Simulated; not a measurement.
# TbS2Rb, r2SCAN +U: a self-consistent calculation at fixed positions

Program: an electronic-structure code (development build), plane waves with its own PAW datasets. The cell is strained, with displaced atoms. It was generated, and needn't be a real material.

## Input

Lengths are in Å, energies in eV and positions fractional. Keys for the starting density, mixing and convergence are left out.

```yaml
crystal:
  lattice:
    - [2.13641, 3.68675, -0.010425]
    - [-2.078072, 3.653068, -0.018519]
    - [-2.082391, 1.175229, 7.866619]
  atoms:
    - { symbol: Tb, position: [0.539433, 0.987694, 0.504861] }
    - { symbol: S, position: [0.218172, 0.499143, 0.680745] }
    - { symbol: S, position: [0.844258, 0.420645, 0.332132] }
    - { symbol: Rb, position: [0.070184, 0.017083, 0.004223] }
kpoints:
  mp_grid: { grid: [5, 5, 3], shift: [0.0, 0.0, 0.5] }
magnetization:
  spin_polarized: false
scf:
  occupations: { method: methfessel_paxton, width: 0.0554 }
hamiltonian:
  pseudopotentials: { kind: paw }
  xc: r2scan
  hubbard:
    projectors: all-electron-ortho-atomic
    sites: [{ species: Tb, l: f, u_eff: 7.29 }]
basis:
  ecutwfc: 500
```

## Result

- Free energy: -15048.1954 eV per cell, -3762.0489 eV per atom (its zero depends on the PAW datasets)
- Energy extrapolated to zero smearing: -15048.1954 eV per cell
- Valence electrons: 40
- k-points at the start of the run: 38
- Spin: not polarised

Electrons near each atom are the smooth valence density's integral over a sphere (radii in Å: Tb 1.40, S 1.32, Rb 1.40). The spheres may overlap, only waves up to 11 Å⁻¹ are summed, and the values aren't ionic charges.

| Atom | Electrons |
|---|---|
| Tb 1 | 16.61 |
| S 2 | 5.40 |
| S 3 | 5.38 |
| Rb 4 | 7.46 |

Eigenvalues of the Hubbard occupation matrices (for one spin):

- Tb 1 4f: 0.00 0.01 0.02 1.00 1.00 1.00 1.00

Long-wave Fourier components of the smooth valence density, as its integral over the cell times exp(-iG·r), in electrons:

| h k l | d, Å | Re | Im |
|---|---|---|---|
| 0 0 1 | 7.875 | -14.5 | 0.52 |
| 0 0 2 | 3.938 | 14.5 | -0.75 |
| 1 0 0 | 3.636 | -5.17 | 0.43 |
| 1 1 0 | 3.630 | -9.48 | -0.54 |
| 0 1 1 | 3.583 | -6.23 | -0.94 |
| 1 0 -1 | 3.514 | 10.2 | -3.69 |
| 1 1 1 | 3.496 | 11.1 | -5.35 |
| 0 1 0 | 3.477 | 11.2 | -1.21 |
| 1 1 -1 | 3.128 | 21.1 | -3.30 |
| 1 0 1 | 3.123 | 18.9 | -6.09 |
| 0 1 2 | 3.082 | 20.2 | 0.24 |
| 1 0 -2 | 2.904 | -4.65 | 0.27 |
| 0 1 -1 | 2.889 | -3.97 | -0.55 |
| 1 1 2 | 2.887 | -3.13 | 0.22 |

This state isn't known to be the ground state.
